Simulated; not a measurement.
# CaSe, a composed functional: a self-consistent calculation at fixed positions

Program: an electronic-structure code (development build), plane waves with its own PAW datasets. The cell is a known structure type with other elements put in, at an estimated volume. It was generated, and needn't be a real material.

## Input

Lengths are in Å, energies in eV and positions fractional. Keys for the starting density, mixing and convergence are left out.

```yaml
crystal:
  lattice:
    - [0.0, 3.049474, 3.049474]
    - [3.049474, 0.0, 3.049474]
    - [3.049474, 3.049474, 0.0]
  atoms:
    - { symbol: Ca, position: [0.0, 0.0, 0.0] }
    - { symbol: Se, position: [0.5, 0.5, 0.5] }
kpoints:
  mp_grid: { grid: [3, 3, 3], shift: [0, 0, 0] }
magnetization:
  spin_polarized: false
scf:
  occupations: { method: fermi_dirac }
hamiltonian:
  pseudopotentials: { kind: paw }
  xc:
    exchange: pbe
    correlation: pbe
    exx: { coeff: 0.389, omega: 0.171 }
basis:
  ecutwfc: 420
```

## Result

The hybrid ran on the mesh above. Its free energy and density were then corrected to a 5×5×5 mesh, by adding the change that a PBE run showed between the two meshes.

- Free energy: -7293.9952 eV per cell, -3646.9976 eV per atom (its zero depends on the PAW datasets)
- Valence electrons: 26
- k-points at the start of the run: 4
- Spin: not polarised

Electrons near each atom are the smooth valence density's integral over a sphere (radii in Å: Ca 1.40, Se 1.40). The spheres may overlap, only waves up to 11 Å⁻¹ are summed, and the values aren't ionic charges.

| Atom | Electrons |
|---|---|
| Ca 1 | 8.29 |
| Se 2 | 15.09 |

Long-wave Fourier components of the smooth valence density, as its integral over the cell times exp(-iG·r), in electrons:

| h k l | d, Å | Re | Im |
|---|---|---|---|
| 0 1 0 | 3.521 | -5.82 | 0.00 |
| 1 0 0 | 3.521 | -5.82 | 0.00 |
| 0 0 1 | 3.521 | -5.82 | 0.00 |
| 1 1 1 | 3.521 | -5.82 | 0.00 |
| 0 1 1 | 3.050 | 16.7 | 0.00 |
| 1 0 1 | 3.050 | 16.7 | 0.00 |
| 1 1 0 | 3.050 | 16.7 | 0.00 |
| 0 1 -1 | 2.156 | 12.3 | 0.00 |
| 1 0 -1 | 2.156 | 12.3 | 0.00 |
| 1 1 2 | 2.156 | 12.3 | 0.00 |
| 1 2 1 | 2.156 | 12.3 | 0.00 |
| 1 -1 0 | 2.156 | 12.3 | 0.00 |
| 2 1 1 | 2.156 | 12.3 | 0.00 |
| 0 2 1 | 1.839 | -3.89 | 0.00 |

This state isn't known to be the ground state.
